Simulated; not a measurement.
# Au2La2Cd2Te6, LDA with spin-orbit coupling: a self-consistent calculation at fixed positions

Program: an electronic-structure code (development build), plane waves with its own PAW datasets. The cell is a known structure type with other elements put in, at an estimated volume. It was generated, and needn't be a real material.

## Input

Lengths are in Å, energies in eV and positions fractional. Keys for the starting density, mixing and convergence are left out.

```yaml
crystal:
  lattice:
    - [4.450999, 0.0, 0.0]
    - [2.2255, -8.01222, 0.0]
    - [0.0, 0.0, -11.674374]
  atoms:
    - { symbol: Au, position: [0.74568, 0.50864, 0.75] }
    - { symbol: Au, position: [0.25432, 0.49136, 0.25] }
    - { symbol: La, position: [0.0, 0.0, 0.5] }
    - { symbol: La, position: [0.0, 0.0, 0.0] }
    - { symbol: Cd, position: [0.46032, 0.07936, 0.75] }
    - { symbol: Cd, position: [0.53968, 0.92064, 0.25] }
    - { symbol: Te, position: [0.0644, 0.8712, 0.75] }
    - { symbol: Te, position: [0.9356, 0.1288, 0.25] }
    - { symbol: Te, position: [0.37156, 0.25688, 0.55545] }
    - { symbol: Te, position: [0.62844, 0.74312, 0.05545] }
    - { symbol: Te, position: [0.62844, 0.74312, 0.44455] }
    - { symbol: Te, position: [0.37156, 0.25688, 0.94455] }
kpoints:
  mp_grid: { grid: [4, 3, 2], shift: [0.5, 0.5, 0.5] }
magnetization:
  noncollinear: true
  spin_orbit: true
scf:
  occupations: { method: fermi_dirac }
hamiltonian:
  pseudopotentials: { kind: paw_fr }
  xc: lda
basis:
  ecutwfc: 420
```

## Result

- Free energy: -95186.1959 eV per cell, -7932.1830 eV per atom (its zero depends on the PAW datasets)
- Energy extrapolated to zero smearing: -95186.0913 eV per cell
- Valence electrons: 196
- k-points at the start of the run: 6
- Spin: spinor wavefunctions, with every site's spin moment under 0.01 μB

Electrons near each atom are the smooth valence density's integral over a sphere (radii in Å: Au 1.40, La 1.40, Cd 1.40, Te 1.40). The spheres may overlap, only waves up to 11 Å⁻¹ are summed, and the values aren't ionic charges.

| Atom | Electrons |
|---|---|
| Au 1 | 17.49 |
| Au 2 | 17.49 |
| La 3 | 8.26 |
| La 4 | 8.26 |
| Cd 5 | 18.91 |
| Cd 6 | 18.91 |
| Te 7 | 14.20 |
| Te 8 | 14.20 |
| Te 9 | 14.15 |
| Te 10 | 14.15 |
| Te 11 | 14.15 |
| Te 12 | 14.15 |

Long-wave Fourier components of the smooth valence density, as its integral over the cell times exp(-iG·r), in electrons:

| h k l | d, Å | Re | Im |
|---|---|---|---|
| 0 1 0 | 8.012 | 33.7 | 0.00 |
| 0 1 1 | 6.606 | 14.4 | 0.00 |
| 0 1 -1 | 6.606 | -14.4 | 0.00 |
| 0 0 2 | 5.837 | -37.9 | 0.00 |
| 0 1 2 | 4.718 | -3.61 | 0.00 |
| 0 1 -2 | 4.718 | -3.61 | 0.00 |
| 1 0 0 | 4.289 | -30.6 | 0.00 |
| 1 1 0 | 4.289 | -30.6 | 0.00 |
| 1 0 1 | 4.026 | -0.32 | 0.00 |
| 1 0 -1 | 4.026 | 0.32 | 0.00 |
| 1 1 1 | 4.026 | 0.32 | 0.00 |
| 1 1 -1 | 4.026 | -0.32 | 0.00 |
| 0 2 0 | 4.006 | 10.2 | 0.00 |
| 0 2 1 | 3.789 | 5.03 | 0.00 |

This state isn't known to be the ground state.
